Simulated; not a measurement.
# Pb2Zn2Li4Co4N2, r2SCAN +U: a self-consistent calculation at fixed positions

Program: an electronic-structure code (development build), plane waves with its own PAW datasets. The cell is a stack of two films. It was generated, and needn't be a real material.

## Input

Lengths are in Å, energies in eV and positions fractional. Keys for the starting density, mixing and convergence are left out.

```yaml
crystal:
  lattice:
    - [4.406312, -0.0149, 0.011459]
    - [0.015339, -4.63065, 0.049717]
    - [0.025835, -0.108888, 10.112578]
  atoms:
    - { symbol: Pb, position: [0.92139, 0.857715, 0.233585] }
    - { symbol: Pb, position: [0.487571, 0.401432, 0.556708] }
    - { symbol: Zn, position: [0.424836, 0.420177, 0.234521] }
    - { symbol: Zn, position: [0.892211, 0.857643, 0.57167] }
    - { symbol: Li, position: [0.93766, 0.346956, 0.077629] }
    - { symbol: Li, position: [0.358406, 0.841615, 0.400661] }
    - { symbol: Li, position: [0.452432, 0.840164, 0.106491] }
    - { symbol: Li, position: [0.944314, 0.376865, 0.407359] }
    - { symbol: Co, position: [0.133737, 0.063591, 0.739851] }
    - { symbol: Co, position: [0.767709, 0.911214, 0.877141] }
    - { symbol: Co, position: [0.675225, 0.376499, 0.756019] }
    - { symbol: Co, position: [0.15185, 0.519944, 0.887873] }
    - { symbol: "N", position: [0.929195, 0.743038, 0.73657] }
    - { symbol: "N", position: [0.470048, 0.247202, 0.87207] }
kpoints:
  mp_grid: { grid: [4, 4, 2], shift: [0.0, 0.5, 0.5] }
magnetization:
  spin_polarized: false
scf:
  occupations: { method: fermi_dirac }
  lower_state_search: "off"
hamiltonian:
  pseudopotentials: { kind: paw }
  xc: r2scan
  hubbard: { projectors: atomic, sites: [{ species: Co, l: d, u_eff: 6.65 }] }
basis:
  ecutwfc: 500
```

## Result

- Free energy: -52586.2488 eV per cell, -3756.1606 eV per atom (its zero depends on the PAW datasets)
- Energy extrapolated to zero smearing: -52586.1691 eV per cell
- Valence electrons: 142
- k-points at the start of the run: 16
- Spin: not polarised

Electrons near each atom are the smooth valence density's integral over a sphere (radii in Å: Pb 1.40, Zn 1.40, Li 1.40, Co 1.39, N 1.02). The spheres may overlap, only waves up to 11 Å⁻¹ are summed, and the values aren't ionic charges.

| Atom | Electrons |
|---|---|
| Pb 1 | 12.19 |
| Pb 2 | 12.35 |
| Zn 3 | 11.16 |
| Zn 4 | 11.94 |
| Li 5 | 2.78 |
| Li 6 | 2.95 |
| Li 7 | 2.97 |
| Li 8 | 2.88 |
| Co 9 | 17.30 |
| Co 10 | 17.18 |
| Co 11 | 18.20 |
| Co 12 | 16.80 |
| N 13 | 5.28 |
| N 14 | 5.09 |

Eigenvalues of the Hubbard occupation matrices (for one spin):

- Co 9 3d: 0.30 0.88 0.92 0.98 0.99
- Co 10 3d: 0.28 0.86 0.95 0.98 0.98
- Co 11 3d: 0.67 0.74 0.89 0.96 0.97
- Co 12 3d: 0.20 0.93 0.96 0.97 0.98

Long-wave Fourier components of the smooth valence density, as its integral over the cell times exp(-iG·r), in electrons:

| h k l | d, Å | Re | Im |
|---|---|---|---|
| 0 0 1 | 10.111 | 6.75 | 42.2 |
| 0 0 2 | 5.055 | -34.4 | 13.5 |
| 0 1 0 | 4.630 | -4.19 | -0.93 |
| 1 0 0 | 4.406 | 11.3 | 10.8 |
| 0 1 1 | 4.244 | 9.11 | 6.52 |
| 0 1 -1 | 4.176 | -11.8 | -2.23 |
| 1 0 1 | 4.047 | -3.14 | 8.40 |
| 1 0 -1 | 4.032 | 13.8 | -12.3 |
| 0 1 2 | 3.451 | -5.89 | 5.62 |
| 0 1 -2 | 3.378 | -2.47 | 13.2 |
| 0 0 3 | 3.370 | -27.6 | 18.9 |
| 1 0 2 | 3.330 | -3.92 | 2.38 |
| 1 0 -2 | 3.313 | -6.08 | -6.06 |
| 1 1 0 | 3.202 | 14.0 | 34.9 |

This state isn't known to be the ground state.
